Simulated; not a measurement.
# O8Ag6As2, r2SCAN: a self-consistent calculation at fixed positions

Program: an electronic-structure code (development build), plane waves with its own PAW datasets. The cell is disordered. It was generated, and needn't be a real material. It carries a charge of -2 e.

## Input

Lengths are in Å, energies in eV and positions fractional. Keys for the starting density, mixing and convergence are left out.

```yaml
crystal:
  lattice:
    - [6.216746, 0.644478, 0.358616]
    - [0.059281, 6.36477, -0.947529]
    - [0.0639, 0.411856, 5.930453]
  atoms:
    - { symbol: O, position: [0.309348, 0.145602, 0.57722] }
    - { symbol: O, position: [0.568136, 0.517656, 0.996628] }
    - { symbol: O, position: [0.661429, 0.327565, 0.210157] }
    - { symbol: O, position: [0.273469, 0.542533, 0.082483] }
    - { symbol: O, position: [0.034354, 0.738902, 0.059231] }
    - { symbol: O, position: [0.675271, 0.874273, 0.010689] }
    - { symbol: O, position: [0.389795, 0.824928, 0.834484] }
    - { symbol: O, position: [0.047625, 0.024636, 0.131318] }
    - { symbol: Ag, position: [0.887311, 0.297017, 0.850569] }
    - { symbol: Ag, position: [0.364821, 0.833161, 0.319844] }
    - { symbol: Ag, position: [0.678727, 0.622433, 0.596371] }
    - { symbol: Ag, position: [0.020573, 0.373747, 0.306806] }
    - { symbol: Ag, position: [0.245949, 0.516522, 0.683813] }
    - { symbol: Ag, position: [0.39223, 0.172729, 0.004854] }
    - { symbol: As, position: [0.764393, 0.97951, 0.37683] }
    - { symbol: As, position: [0.971796, 0.880901, 0.733017] }
kpoints:
  mp_grid: { grid: [3, 3, 3], shift: [0.5, 0.0, 0.0] }
magnetization:
  spin_polarized: false
scf:
  occupations: { method: fermi_dirac }
  lower_state_search: "off"
hamiltonian:
  pseudopotentials: { kind: paw }
  xc: r2scan
total_charge: -2
basis:
  ecutwfc: 500
```

## Result

- Free energy: -59850.9732 eV per cell, -3740.6858 eV per atom (its zero depends on the PAW datasets)
- Energy extrapolated to zero smearing: -59850.8283 eV per cell
- Valence electrons: 194
- k-points at the start of the run: 14
- Spin: not polarised

Electrons near each atom are the smooth valence density's integral over a sphere (radii in Å: O 0.95, Ag 1.40, As 1.40). The spheres may overlap, only waves up to 11 Å⁻¹ are summed, and the values aren't ionic charges.

| Atom | Electrons |
|---|---|
| O 1 | 5.42 |
| O 2 | 5.37 |
| O 3 | 5.42 |
| O 4 | 5.43 |
| O 5 | 5.39 |
| O 6 | 5.41 |
| O 7 | 5.42 |
| O 8 | 5.46 |
| Ag 9 | 17.97 |
| Ag 10 | 17.92 |
| Ag 11 | 18.02 |
| Ag 12 | 17.99 |
| Ag 13 | 18.03 |
| Ag 14 | 17.94 |
| As 15 | 13.73 |
| As 16 | 13.82 |

Long-wave Fourier components of the smooth valence density, as the integral over the cell of the density times exp(-iG·r), in electrons:

| h k l | d, Å | Re | Im |
|---|---|---|---|
| 0 1 0 | 6.377 | -5.12 | 1.99 |
| 1 0 0 | 6.205 | 5.58 | -5.85 |
| 0 0 1 | 5.906 | 6.31 | 3.89 |
| 1 1 0 | 4.712 | -4.09 | -9.78 |
| 0 1 -1 | 4.534 | 11.9 | -4.91 |
| 1 0 1 | 4.469 | -6.14 | -2.45 |
| 1 -1 0 | 4.223 | -4.29 | 19.1 |
| 0 1 1 | 4.157 | 0.23 | -36.1 |
| 1 0 -1 | 4.110 | -1.03 | -13.2 |
| 1 1 -1 | 3.684 | 14.4 | 1.21 |
| 1 1 1 | 3.682 | -2.54 | 14.7 |
| 1 -1 1 | 3.638 | 0.82 | 4.17 |
| 1 -1 -1 | 3.263 | -11.9 | -36.0 |
| 0 2 0 | 3.189 | 0.42 | 20.1 |

This state isn't known to be the ground state.
